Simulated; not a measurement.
# Co4Tb2, a composed functional: a self-consistent calculation at fixed positions

Program: an electronic-structure code (development build), plane waves with its own PAW datasets. The cell is a known structure type with other elements put in, at an estimated volume. It was generated, and needn't be a real material.

## Input

Lengths are in Å, energies in eV and positions fractional. Keys for the starting density, mixing and convergence are left out.

```yaml
crystal:
  lattice:
    - [0.0, 3.66119, 3.66119]
    - [3.66119, 0.0, 3.66119]
    - [3.66119, 3.66119, 0.0]
  atoms:
    - { symbol: Co, position: [0.625, 0.625, 0.625] }
    - { symbol: Co, position: [0.125, 0.625, 0.625] }
    - { symbol: Co, position: [0.625, 0.625, 0.125] }
    - { symbol: Co, position: [0.625, 0.125, 0.625] }
    - { symbol: Tb, position: [0.0, 0.0, 0.0] }
    - { symbol: Tb, position: [0.25, 0.25, 0.25] }
kpoints:
  mp_grid: { grid: [3, 3, 3], shift: [0, 0, 0] }
magnetization:
  spin_polarized: false
scf:
  occupations: { method: fermi_dirac, width: 0.0544 }
hamiltonian:
  pseudopotentials: { kind: paw }
  xc:
    exchange: pbe
    correlation: pbe
    exx: { coeff: 0.436, omega: 0.102 }
basis:
  ecutwfc: 420
```

## Result

The hybrid ran on the mesh above. Its free energy and density were then corrected to a 4×4×4 mesh, by adding the change that a PBE run showed between the two meshes.

- Free energy: -40365.4532 eV per cell, -6727.5755 eV per atom (its zero depends on the PAW datasets)
- Valence electrons: 106
- Spin: not polarised

Electrons near each atom are the smooth valence density's integral over a sphere (radii in Å: Co 1.39, Tb 1.40). The spheres may overlap, only waves up to 11 Å⁻¹ are summed, and the values aren't ionic charges.

| Atom | Electrons |
|---|---|
| Co 1 | 16.72 |
| Co 2 | 16.70 |
| Co 3 | 16.70 |
| Co 4 | 16.70 |
| Tb 5 | 16.78 |
| Tb 6 | 16.78 |

Long-wave Fourier components of the smooth valence density, as its integral over the cell times exp(-iG·r), in electrons:

| h k l | d, Å | Re | Im |
|---|---|---|---|
| 0 0 1 | 4.228 | -6.36 | 6.36 |
| 0 1 0 | 4.228 | -6.36 | 6.36 |
| 1 0 0 | 4.228 | -6.36 | 6.36 |
| 1 1 1 | 4.228 | -6.30 | -6.30 |
| 1 0 1 | 3.661 | 0.00 | -0.02 |
| 1 1 0 | 3.661 | 0.00 | -0.04 |
| 1 2 1 | 2.589 | 20.2 | 0.00 |
| 2 1 1 | 2.589 | 20.2 | 0.00 |
| 0 1 -1 | 2.589 | 20.0 | 0.00 |
| 1 0 -1 | 2.589 | 20.0 | 0.00 |
| 1 1 2 | 2.589 | 20.2 | 0.00 |
| 1 -1 0 | 2.589 | 20.0 | 0.00 |
| 0 1 2 | 2.208 | 23.2 | 23.2 |
| 0 2 1 | 2.208 | 23.2 | 23.2 |

This state isn't known to be the ground state.
